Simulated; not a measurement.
# Tl2Sb2O2, LDA: a self-consistent calculation at fixed positions

Program: an electronic-structure code (development build), plane waves with its own PAW datasets. The cell is a known structure type with other elements put in, then strained and with its atoms displaced. It was generated, and needn't be a real material.

## Input

Lengths are in Å, energies in eV and positions fractional. Keys for the starting density, mixing and convergence are left out.

```yaml
crystal:
  lattice:
    - [0.000148, 3.42114, 8.1e-05]
    - [6.075058, -1.710308, 0.000753]
    - [1.684735, -6.2e-05, -5.686009]
  atoms:
    - { symbol: Tl, position: [0.330898, 0.722117, 0.842907] }
    - { symbol: Tl, position: [0.647606, 0.282961, 0.12957] }
    - { symbol: Sb, position: [0.107621, 0.238537, 0.654668] }
    - { symbol: Sb, position: [0.826869, 0.743303, 0.342263] }
    - { symbol: O, position: [0.76563, 0.505836, 0.760658] }
    - { symbol: O, position: [0.241503, 0.472797, 0.273999] }
kpoints:
  mp_grid: { grid: [6, 3, 3], shift: [0.5, 0.5, 0.0] }
magnetization:
  spin_polarized: false
scf:
  occupations: { method: gaussian, width: 0.0693 }
  lower_state_search: "off"
hamiltonian:
  pseudopotentials: { kind: paw }
  xc: lda
total_charge: -2
basis:
  ecutwfc: 420
```

## Result

- Free energy: -36047.5202 eV per cell, -6007.9200 eV per atom (its zero depends on the PAW datasets)
- Energy extrapolated to zero smearing: -36047.5139 eV per cell
- Valence electrons: 70
- k-points at the start of the run: 27
- Spin: not polarised

Electrons near each atom are the smooth valence density's integral over a sphere (radii in Å: Tl 1.40, Sb 1.40, O 0.95). The spheres may overlap, only waves up to 11 Å⁻¹ are summed, and the values aren't ionic charges.

| Atom | Electrons |
|---|---|
| Tl 1 | 11.56 |
| Tl 2 | 11.57 |
| Sb 3 | 13.17 |
| Sb 4 | 13.17 |
| O 5 | 5.67 |
| O 6 | 5.63 |

Long-wave Fourier components of the smooth valence density, as its integral over the cell times exp(-iG·r), in electrons:

| h k l | d, Å | Re | Im |
|---|---|---|---|
| 0 1 0 | 5.825 | -14.5 | -0.63 |
| 0 0 1 | 5.686 | -1.30 | 1.06 |
| 0 1 1 | 4.808 | 1.26 | 0.08 |
| 0 1 -1 | 3.591 | -5.01 | -1.62 |
| 1 0 0 | 3.283 | 4.23 | 1.94 |
| 1 -1 0 | 3.282 | 4.02 | 1.25 |
| 0 2 1 | 2.955 | 7.58 | 1.12 |
| 1 -1 -1 | 2.947 | -5.96 | 0.01 |
| 1 0 1 | 2.947 | 0.50 | 2.83 |
| 0 2 0 | 2.913 | -21.2 | -0.45 |
| 0 1 2 | 2.900 | -19.3 | -4.37 |
| 0 0 2 | 2.843 | -17.7 | 1.18 |
| 1 0 -1 | 2.749 | -20.1 | -2.23 |
| 1 -1 1 | 2.749 | -19.4 | -6.14 |

This state isn't known to be the ground state.
